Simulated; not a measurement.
# CsCrP2S7, a composed functional: a self-consistent calculation at fixed positions

Program: an electronic-structure code (development build), plane waves with its own PAW datasets. The cell is strained, with displaced atoms. It was generated, and needn't be a real material.

## Input

Lengths are in Å, energies in eV and positions fractional. Keys for the starting density, mixing and convergence are left out.

```yaml
crystal:
  lattice:
    - [4.237168, 4.712079, 0.000118]
    - [4.238025, -4.71285, -0.00577]
    - [0.882363, -0.004207, -6.602726]
  atoms:
    - { symbol: Cs, position: [0.880668, 0.091537, 0.015367] }
    - { symbol: Cr, position: [0.473247, 0.526045, 0.488801] }
    - { symbol: P, position: [0.944177, 0.646052, 0.550591] }
    - { symbol: P, position: [0.320963, 0.078731, 0.429484] }
    - { symbol: S, position: [0.683991, 0.640247, 0.794473] }
    - { symbol: S, position: [0.38591, 0.332895, 0.244027] }
    - { symbol: S, position: [0.873884, 0.554921, 0.308334] }
    - { symbol: S, position: [0.505263, 0.160892, 0.658733] }
    - { symbol: S, position: [0.187342, 0.538671, 0.685827] }
    - { symbol: S, position: [0.434546, 0.811174, 0.291204] }
    - { symbol: S, position: [0.034923, 0.991346, 0.496443] }
kpoints:
  mp_grid: { grid: [3, 3, 3], shift: [0.5, 0.0, 0.0] }
magnetization:
  spin_polarized: false
scf:
  occupations: { method: cold, width: 0.0297 }
  lower_state_search: "off"
hamiltonian:
  pseudopotentials: { kind: paw }
  xc:
    exchange: { pbe: { weight: 1.0, kappa: 0.813, mu: 0.1154 } }
    correlation: lda
basis:
  ecutwfc: 420
```

## Result

- Free energy: -16783.9101 eV per cell, -1525.8100 eV per atom (its zero depends on the PAW datasets)
- Energy extrapolated to zero smearing: -16783.9101 eV per cell
- Valence electrons: 75
- k-points at the start of the run: 14
- Spin: not polarised

Electrons near each atom are the smooth valence density's integral over a sphere (radii in Å: Cs 1.40, Cr 1.40, P 1.39, S 1.32). The spheres may overlap, only waves up to 11 Å⁻¹ are summed, and the values aren't ionic charges.

| Atom | Electrons |
|---|---|
| Cs 1 | 6.70 |
| Cr 2 | 13.82 |
| P 3 | 5.70 |
| P 4 | 6.05 |
| S 5 | 5.26 |
| S 6 | 5.70 |
| S 7 | 5.67 |
| S 8 | 5.42 |
| S 9 | 5.63 |
| S 10 | 5.49 |
| S 11 | 5.83 |

Long-wave Fourier components of the smooth valence density, as its integral over the cell times exp(-iG·r), in electrons:

| h k l | d, Å | Re | Im |
|---|---|---|---|
| 0 0 1 | 6.602 | -24.4 | -2.97 |
| 0 1 0 | 6.271 | -11.4 | 2.67 |
| 1 0 0 | 6.271 | -10.6 | -2.34 |
| 0 1 1 | 4.793 | 10.6 | -7.06 |
| 1 0 1 | 4.788 | 7.52 | 12.3 |
| 1 -1 0 | 4.713 | 13.9 | -1.70 |
| 1 0 -1 | 4.338 | 13.5 | 7.20 |
| 0 1 -1 | 4.335 | 12.3 | -3.37 |
| 1 1 0 | 4.200 | 6.50 | 2.16 |
| 1 -1 -1 | 3.838 | -6.99 | 7.99 |
| 1 -1 1 | 3.833 | -8.32 | 5.98 |
| 1 1 1 | 3.779 | -9.37 | -2.01 |
| 1 1 -1 | 3.348 | -0.43 | 0.06 |
| 0 0 2 | 3.301 | 5.28 | 1.35 |

This state isn't known to be the ground state.
